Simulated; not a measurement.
# Zn2O2YP2, r2SCAN: a self-consistent calculation at fixed positions

Program: an electronic-structure code (development build), plane waves with its own PAW datasets. The cell is a known structure type with other elements put in, then strained and with its atoms displaced. It was generated, and needn't be a real material.

## Input

Lengths are in Å, energies in eV and positions fractional. Keys for the starting density, mixing and convergence are left out.

```yaml
crystal:
  lattice:
    - [2.631484, 4.415552, 0.015586]
    - [-2.701515, 4.455984, -0.038544]
    - [0.08015, -0.019627, 7.702469]
  atoms:
    - { symbol: Zn, position: [0.682642, 0.671569, 0.70909] }
    - { symbol: Zn, position: [0.332434, 0.347864, 0.297931] }
    - { symbol: O, position: [0.679939, 0.637459, 0.446557] }
    - { symbol: O, position: [0.323522, 0.346984, 0.52944] }
    - { symbol: "Y", position: [0.996021, 0.990847, 0.996777] }
    - { symbol: P, position: [0.68206, 0.669715, 0.252432] }
    - { symbol: P, position: [0.328726, 0.344299, 0.748085] }
kpoints:
  mp_grid: { grid: [4, 4, 3], shift: [0.0, 0.0, 0.0] }
magnetization:
  spin_polarized: false
scf:
  occupations: { method: methfessel_paxton, width: 0.0105 }
  lower_state_search: "off"
hamiltonian:
  pseudopotentials: { kind: paw }
  xc: r2scan
basis:
  ecutwfc: 500
```

## Result

- Free energy: -13163.5264 eV per cell, -1880.5038 eV per atom (its zero depends on the PAW datasets)
- Energy extrapolated to zero smearing: -13163.5264 eV per cell
- Valence electrons: 57
- k-points at the start of the run: 26
- Spin: not polarised

Electrons near each atom are the smooth valence density's integral over a sphere (radii in Å: Zn 1.40, O 0.95, Y 1.40, P 1.39). The spheres may overlap, only waves up to 11 Å⁻¹ are summed, and the values aren't ionic charges.

| Atom | Electrons |
|---|---|
| Zn 1 | 10.93 |
| Zn 2 | 11.34 |
| O 3 | 5.89 |
| O 4 | 5.79 |
| Y 5 | 8.50 |
| P 6 | 5.56 |
| P 7 | 4.75 |

Long-wave Fourier components of the smooth valence density, as its integral over the cell times exp(-iG·r), in electrons:

| h k l | d, Å | Re | Im |
|---|---|---|---|
| 0 0 1 | 7.701 | -8.06 | -0.52 |
| 0 1 0 | 4.601 | -13.1 | 0.89 |
| 1 0 0 | 4.539 | -9.21 | 0.75 |
| 1 1 0 | 4.435 | -11.1 | 1.84 |
| 0 1 -1 | 3.986 | 24.3 | -0.35 |
| 1 0 1 | 3.936 | 4.01 | 1.57 |
| 0 1 1 | 3.915 | 6.21 | 2.41 |
| 1 0 -1 | 3.885 | 22.3 | -0.44 |
| 1 1 -1 | 3.852 | 4.64 | 0.94 |
| 0 0 2 | 3.851 | -6.13 | 2.27 |
| 1 1 1 | 3.835 | 22.0 | -1.12 |
| 0 1 -2 | 2.983 | 5.59 | 0.09 |
| 1 0 2 | 2.958 | 13.4 | -2.08 |
| 0 1 2 | 2.924 | 13.3 | -2.81 |

This state isn't known to be the ground state.
